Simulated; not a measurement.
# NBOPCSnSiH5, PBE: a self-consistent calculation at fixed positions

Program: an electronic-structure code (development build), plane waves with its own PAW datasets. The system is an isolated atom, molecule or cluster in a periodic box.

## Input

Lengths are in Å, energies in eV and positions fractional. Keys for the starting density, mixing and convergence are left out.

```yaml
crystal:
  lattice:
    - [16.06136, 0.0, 0.0]
    - [0.0, 15.743508, 0.0]
    - [0.0, 0.0, 17.770324]
  atoms:
    - { symbol: "N", position: [0.368996702, 0.597181479, 0.35832354] }
    - { symbol: B, position: [0.38051641, 0.518773835, 0.350335074] }
    - { symbol: O, position: [0.384614612, 0.428245998, 0.344393404] }
    - { symbol: P, position: [0.47621973, 0.398829574, 0.328593512] }
    - { symbol: C, position: [0.541829819, 0.392914645, 0.407397001] }
    - { symbol: Sn, position: [0.490070583, 0.421532296, 0.519314308] }
    - { symbol: Si, position: [0.558687203, 0.504440584, 0.592709314] }
    - { symbol: H, position: [0.36355658, 0.629103429, 0.419815679] }
    - { symbol: H, position: [0.607935576, 0.37443612, 0.403451127] }
    - { symbol: H, position: [0.395996555, 0.370896571, 0.538957742] }
    - { symbol: H, position: [0.63644342, 0.537967013, 0.571457581] }
    - { symbol: H, position: [0.514283436, 0.518537894, 0.671406488] }
kpoints:
  mp_grid: { grid: [1, 1, 1], shift: [0.0, 0.0, 0.0] }
magnetization:
  spin_polarized: false
scf:
  occupations: { method: gaussian, width: 0.1666 }
  lower_state_search: "off"
hamiltonian:
  pseudopotentials: { kind: paw }
  xc: pbe
basis:
  ecutwfc: 420
```

## Result

- Free energy: -8847.1353 eV per cell, -737.2613 eV per atom (its zero depends on the PAW datasets)
- Energy extrapolated to zero smearing: -8847.1353 eV per cell
- Valence electrons: 46
- k-points at the start of the run: 1
- Spin: not polarised

Electrons near each atom are the smooth valence density's integral over a sphere (radii in Å: N 1.02, B 1.15, O 0.95, P 1.39, C 1.06, Sn 1.40, Si 1.40, H 0.66). The spheres may overlap, only waves up to 11 Å⁻¹ are summed, and the values aren't ionic charges.

| Atom | Electrons |
|---|---|
| N 1 | 5.15 |
| B 2 | 4.32 |
| O 3 | 5.95 |
| P 4 | 5.83 |
| C 5 | 3.99 |
| Sn 6 | 12.60 |
| Si 7 | 3.87 |
| H 8 | 0.64 |
| H 9 | 0.83 |
| H 10 | 0.63 |
| H 11 | 0.74 |
| H 12 | 0.64 |

Long-wave Fourier components of the smooth valence density, as its integral over the cell times exp(-iG·r), in electrons:

| h k l | d, Å | Re | Im |
|---|---|---|---|
| 0 0 1 | 17.770 | -34.5 | -13.4 |
| 1 0 0 | 16.061 | -39.5 | -8.62 |
| 0 1 0 | 15.743 | -39.0 | -11.4 |
| 1 0 1 | 11.916 | 21.6 | 14.7 |
| 1 0 -1 | 11.916 | 38.7 | -5.19 |
| 0 1 1 | 11.784 | 26.5 | 19.9 |
| 0 1 -1 | 11.784 | 31.9 | -1.22 |
| 1 1 0 | 11.243 | 34.2 | 18.5 |
| 1 -1 0 | 11.243 | 32.7 | -4.16 |
| 1 1 1 | 9.501 | -15.7 | -22.1 |
| 1 1 -1 | 9.501 | -36.6 | -4.38 |
| 1 -1 1 | 9.501 | -20.3 | -1.22 |
| 1 -1 -1 | 9.501 | -29.7 | 12.0 |
| 0 0 2 | 8.885 | 10.6 | 13.2 |

This state isn't known to be the ground state.
